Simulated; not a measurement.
# F6NbHf, r2SCAN: a self-consistent calculation at fixed positions

Program: an electronic-structure code (development build), plane waves with its own PAW datasets. The cell is a slab in vacuum. It was generated, and needn't be a real material.

## Input

Lengths are in Å, energies in eV and positions fractional. Keys for the starting density, mixing and convergence are left out.

```yaml
crystal:
  lattice:
    - [7.986202, 0.0, 0.0]
    - [0.014057, 5.876013, 0.0]
    - [0.0, 0.0, 18.46563858]
  atoms:
    - { symbol: F, position: [0.36342, 0.109304, 0.46190006] }
    - { symbol: F, position: [0.878603, 0.126772, 0.46330665] }
    - { symbol: F, position: [0.607284, 0.853311, 0.53955035] }
    - { symbol: F, position: [0.113901, 0.860801, 0.53797454] }
    - { symbol: F, position: [0.11533, 0.358281, 0.53593264] }
    - { symbol: F, position: [0.610582, 0.368769, 0.53968557] }
    - { symbol: Nb, position: [0.621747, 0.11171, 0.46347133] }
    - { symbol: Hf, position: [0.122011, 0.123086, 0.46031444] }
kpoints:
  mp_grid: { grid: [3, 3, 1], shift: [0.0, 0.5, 0.0] }
magnetization:
  spin_polarized: false
scf:
  occupations: { method: fermi_dirac }
  lower_state_search: "off"
hamiltonian:
  pseudopotentials: { kind: paw }
  xc: r2scan
efield:
  axis: 3
  dipole_correction: true
basis:
  ecutwfc: 500
```

## Result

- Free energy: -25155.6875 eV per cell, -3144.4609 eV per atom (its zero depends on the PAW datasets)
- Energy extrapolated to zero smearing: -25155.5044 eV per cell
- Valence electrons: 81
- k-points at the start of the run: 5
- Spin: not polarised

Electrons near each atom are the smooth valence density's integral over a sphere (radii in Å: F 0.96, Nb 1.40, Hf 1.40). The spheres may overlap, only waves up to 11 Å⁻¹ are summed, and the values aren't ionic charges.

| Atom | Electrons |
|---|---|
| F 1 | 6.83 |
| F 2 | 6.83 |
| F 3 | 6.62 |
| F 4 | 6.64 |
| F 5 | 6.69 |
| F 6 | 6.63 |
| Nb 7 | 11.17 |
| Hf 8 | 24.22 |

Long-wave Fourier components of the smooth valence density, as its integral over the cell times exp(-iG·r), in electrons:

| h k l | d, Å | Re | Im |
|---|---|---|---|
| 0 0 1 | 18.466 | -77.6 | -5.53 |
| 0 0 2 | 9.233 | 68.4 | 9.91 |
| 1 0 0 | 7.986 | 9.14 | -9.52 |
| 1 0 1 | 7.330 | -11.3 | 6.49 |
| 1 0 -1 | 7.330 | -6.33 | 11.8 |
| 0 0 3 | 6.155 | -54.9 | -12.7 |
| 1 0 2 | 6.040 | 12.6 | -3.10 |
| 1 0 -2 | 6.040 | 3.23 | -13.2 |
| 0 1 0 | 5.876 | 33.3 | -31.0 |
| 0 1 1 | 5.599 | -39.6 | 21.6 |
| 0 1 -1 | 5.599 | -24.3 | 37.8 |
| 0 1 2 | 4.957 | 42.3 | -11.0 |
| 0 1 -2 | 4.957 | 13.7 | -41.3 |
| 1 0 3 | 4.875 | -12.9 | -0.29 |

This state isn't known to be the ground state.
